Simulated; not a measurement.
# MnRbCl3, a composed functional: a self-consistent calculation at fixed positions

Program: an electronic-structure code (development build), plane waves with its own PAW datasets. The cell is a known structure type with other elements put in, at an estimated volume. It was generated, and needn't be a real material.

## Input

Lengths are in Å, energies in eV and positions fractional. Keys for the starting density, mixing and convergence are left out.

```yaml
crystal:
  lattice:
    - [5.32333355, 0.0, 0.0]
    - [0.0, 5.32333355, 0.0]
    - [0.0, 0.0, 5.32333355]
  atoms:
    - { symbol: Mn, position: [0.5, 0.5, 0.5], spin: 4.5 }
    - { symbol: Rb, position: [0.0, 0.0, 0.0], spin: 0.0 }
    - { symbol: Cl, position: [0.5, 0.5, 0.0], spin: 0.0 }
    - { symbol: Cl, position: [0.0, 0.5, 0.5], spin: 0.0 }
    - { symbol: Cl, position: [0.5, 0.0, 0.5], spin: 0.0 }
kpoints:
  mp_grid: { grid: [2, 2, 2], shift: [0, 0, 0] }
magnetization:
  spin_polarized: true
scf:
  occupations: { method: fermi_dirac, width: 0.035 }
hamiltonian:
  pseudopotentials: { kind: paw }
  xc: { exchange: pbesol, correlation: pbesol, exx: { coeff: 0.234 } }
basis:
  ecutwfc: 420
```

## Result

The hybrid ran on the mesh above. Its free energy and density were then corrected to a 4×4×4 mesh, by adding the change that a PBEsol run showed between the two meshes.

- Free energy: -10317.0027 eV per cell, -2063.4005 eV per atom (its zero depends on the PAW datasets)
- Valence electrons: 45
- k-points at the start of the run: 4
- Spin: collinear
- Total spin moment of the cell: about 5.0 μB

Electrons near each atom are the smooth valence density's integral over a sphere (radii in Å: Mn 1.40, Rb 1.40, Cl 1.28). The spheres may overlap, only waves up to 11 Å⁻¹ are summed, and the values aren't ionic charges. The spin moments are the program's own, from other spheres that don't overlap.

| Atom | Electrons | Spin moment, μB |
|---|---|---|
| Mn 1 | 13.57 | 4.62 |
| Rb 2 | 7.42 | 0.00 |
| Cl 3 | 6.21 | 0.04 |
| Cl 4 | 6.21 | 0.04 |
| Cl 5 | 6.21 | 0.04 |

Long-wave Fourier components of the smooth valence density, as the integral over the cell of the density times exp(-iG·r), in electrons:

| h k l | d, Å | Re | Im |
|---|---|---|---|
| 0 0 1 | 5.323 | -11.9 | 0.00 |
| 0 1 0 | 5.323 | -11.9 | 0.00 |
| 1 0 0 | 5.323 | -11.9 | 0.00 |
| 0 1 1 | 3.764 | 12.1 | 0.00 |
| 0 1 -1 | 3.764 | 12.1 | 0.00 |
| 1 0 1 | 3.764 | 12.1 | 0.00 |
| 1 0 -1 | 3.764 | 12.1 | 0.00 |
| 1 1 0 | 3.764 | 12.1 | 0.00 |
| 1 -1 0 | 3.764 | 12.1 | 0.00 |
| 1 1 1 | 3.073 | 4.86 | 0.00 |
| 1 1 -1 | 3.073 | 4.86 | 0.00 |
| 1 -1 1 | 3.073 | 4.86 | 0.00 |
| 1 -1 -1 | 3.073 | 4.86 | 0.00 |
| 0 0 2 | 2.662 | 21.7 | 0.00 |

This state isn't known to be the ground state. The atoms' spin moments are those before the correction to the finer mesh.
